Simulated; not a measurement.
# Ru2Si2Sc, PBE: a self-consistent calculation at fixed positions

Program: an electronic-structure code (development build), plane waves with its own PAW datasets. The cell is a known structure type with other elements put in, then strained and with its atoms displaced. It was generated, and needn't be a real material.

## Input

Lengths are in Å, energies in eV and positions fractional. Keys for the starting density, mixing and convergence are left out.

```yaml
crystal:
  lattice:
    - [-0.090748, 3.91705, 0.03643]
    - [4.127003, -0.090748, -0.091883]
    - [2.123515, 1.871366, -4.793187]
  atoms:
    - { symbol: Ru, position: [0.768744, 0.225024, 0.491802] }
    - { symbol: Ru, position: [0.249582, 0.711673, 0.497687] }
    - { symbol: Si, position: [0.382815, 0.381136, 0.270277] }
    - { symbol: Si, position: [0.640562, 0.648416, 0.690745] }
    - { symbol: Sc, position: [0.002848, 0.021464, 0.963825] }
kpoints:
  mp_grid: { grid: [5, 5, 4], shift: [0.0, 0.5, 0.0] }
magnetization:
  spin_polarized: false
scf:
  occupations: { method: fermi_dirac }
  lower_state_search: "off"
hamiltonian:
  pseudopotentials: { kind: paw }
  xc: pbe
basis:
  ecutwfc: 420
```

## Result

- Free energy: -15167.2108 eV per cell, -3033.4422 eV per atom (its zero depends on the PAW datasets)
- Energy extrapolated to zero smearing: -15167.1711 eV per cell
- Valence electrons: 51
- k-points at the start of the run: 51
- Spin: not polarised

Electrons near each atom are the smooth valence density's integral over a sphere (radii in Å: Ru 1.40, Si 1.40, Sc 1.40). The spheres may overlap, only waves up to 11 Å⁻¹ are summed, and the values aren't ionic charges.

| Atom | Electrons |
|---|---|
| Ru 1 | 15.87 |
| Ru 2 | 15.90 |
| Si 3 | 4.35 |
| Si 4 | 4.69 |
| Sc 5 | 9.41 |

Long-wave Fourier components of the smooth valence density, as its integral over the cell times exp(-iG·r), in electrons:

| h k l | d, Å | Re | Im |
|---|---|---|---|
| 0 0 1 | 4.761 | -19.0 | 0.93 |
| 0 1 1 | 3.844 | 5.98 | 0.75 |
| 0 1 0 | 3.723 | 4.01 | -0.98 |
| 1 0 0 | 3.641 | 6.30 | -0.03 |
| 1 0 1 | 3.599 | 4.39 | 1.45 |
| 1 -1 0 | 2.903 | -10.2 | 5.65 |
| 1 1 1 | 2.777 | -10.2 | -2.81 |
| 0 1 2 | 2.570 | 6.35 | 1.88 |
| 1 -1 -1 | 2.528 | 20.5 | -5.22 |
| 1 0 -1 | 2.486 | 4.84 | -1.35 |
| 0 1 -1 | 2.463 | 6.76 | -1.91 |
| 1 0 2 | 2.446 | 5.99 | 2.36 |
| 1 -1 1 | 2.433 | 19.5 | -1.78 |
| 1 1 2 | 2.417 | 19.3 | 4.65 |

This state isn't known to be the ground state.
